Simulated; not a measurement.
# B2AuW3C3, a composed functional: a self-consistent calculation at fixed positions

Program: an electronic-structure code (development build), plane waves with its own PAW datasets. The cell is a stack of two films. It was generated, and needn't be a real material.

## Input

Lengths are in Å, energies in eV and positions fractional. Keys for the starting density, mixing and convergence are left out.

```yaml
crystal:
  lattice:
    - [3.056039, 0.061936, 0.002181]
    - [0.726971, -3.850876, -0.008064]
    - [0.006371, 0.020513, 8.79682]
  atoms:
    - { symbol: B, position: [0.948638, 0.404468, 0.209343] }
    - { symbol: B, position: [0.306958, 0.56803, 0.117242] }
    - { symbol: Au, position: [0.626817, 0.979095, 0.151701] }
    - { symbol: W, position: [0.726077, 0.735197, 0.481589] }
    - { symbol: W, position: [0.753488, 0.265459, 0.694649] }
    - { symbol: W, position: [0.656792, 0.73813, 0.91136] }
    - { symbol: C, position: [0.235061, 0.254516, 0.389144] }
    - { symbol: C, position: [0.199344, 0.78975, 0.618956] }
    - { symbol: C, position: [0.317725, 0.196879, 0.83251] }
kpoints:
  mp_grid: { grid: [6, 5, 2], shift: [0.5, 0.5, 0.0] }
magnetization:
  spin_polarized: false
scf:
  occupations: { method: fermi_dirac, width: 0.0394 }
  lower_state_search: "off"
hamiltonian:
  pseudopotentials: { kind: paw }
  xc: { exchange: r2scan, correlation: pbe }
basis:
  ecutwfc: 500
```

## Result

- Free energy: -45402.6417 eV per cell, -5044.7380 eV per atom (its zero depends on the PAW datasets)
- Energy extrapolated to zero smearing: -45402.6304 eV per cell
- Valence electrons: 79
- k-points at the start of the run: 30
- Spin: not polarised

Electrons near each atom are the smooth valence density's integral over a sphere (radii in Å: B 1.15, Au 1.40, W 1.40, C 1.06). The spheres may overlap, only waves up to 11 Å⁻¹ are summed, and the values aren't ionic charges.

| Atom | Electrons |
|---|---|
| B 1 | 3.25 |
| B 2 | 3.36 |
| Au 3 | 18.54 |
| W 4 | 12.85 |
| W 5 | 13.13 |
| W 6 | 12.76 |
| C 7 | 3.50 |
| C 8 | 4.10 |
| C 9 | 4.19 |

Long-wave Fourier components of the smooth valence density, as its integral over the cell times exp(-iG·r), in electrons:

| h k l | d, Å | Re | Im |
|---|---|---|---|
| 0 0 1 | 8.797 | 3.04 | 1.78 |
| 0 0 2 | 4.398 | -0.75 | -9.72 |
| 0 1 0 | 3.865 | 9.73 | 7.91 |
| 0 1 -1 | 3.544 | 2.46 | 9.86 |
| 0 1 1 | 3.533 | 10.8 | -6.17 |
| 1 0 0 | 3.014 | -12.4 | 21.5 |
| 0 0 3 | 2.932 | -13.8 | -2.44 |
| 0 1 -2 | 2.910 | 0.85 | 25.6 |
| 0 1 2 | 2.897 | -7.94 | 7.53 |
| 1 0 1 | 2.854 | -8.95 | 4.86 |
| 1 0 -1 | 2.850 | -7.03 | -1.56 |
| 1 1 0 | 2.594 | -14.4 | 0.37 |
| 1 1 -1 | 2.489 | -11.9 | -8.23 |
| 1 0 2 | 2.489 | 4.80 | 2.84 |

This state isn't known to be the ground state.
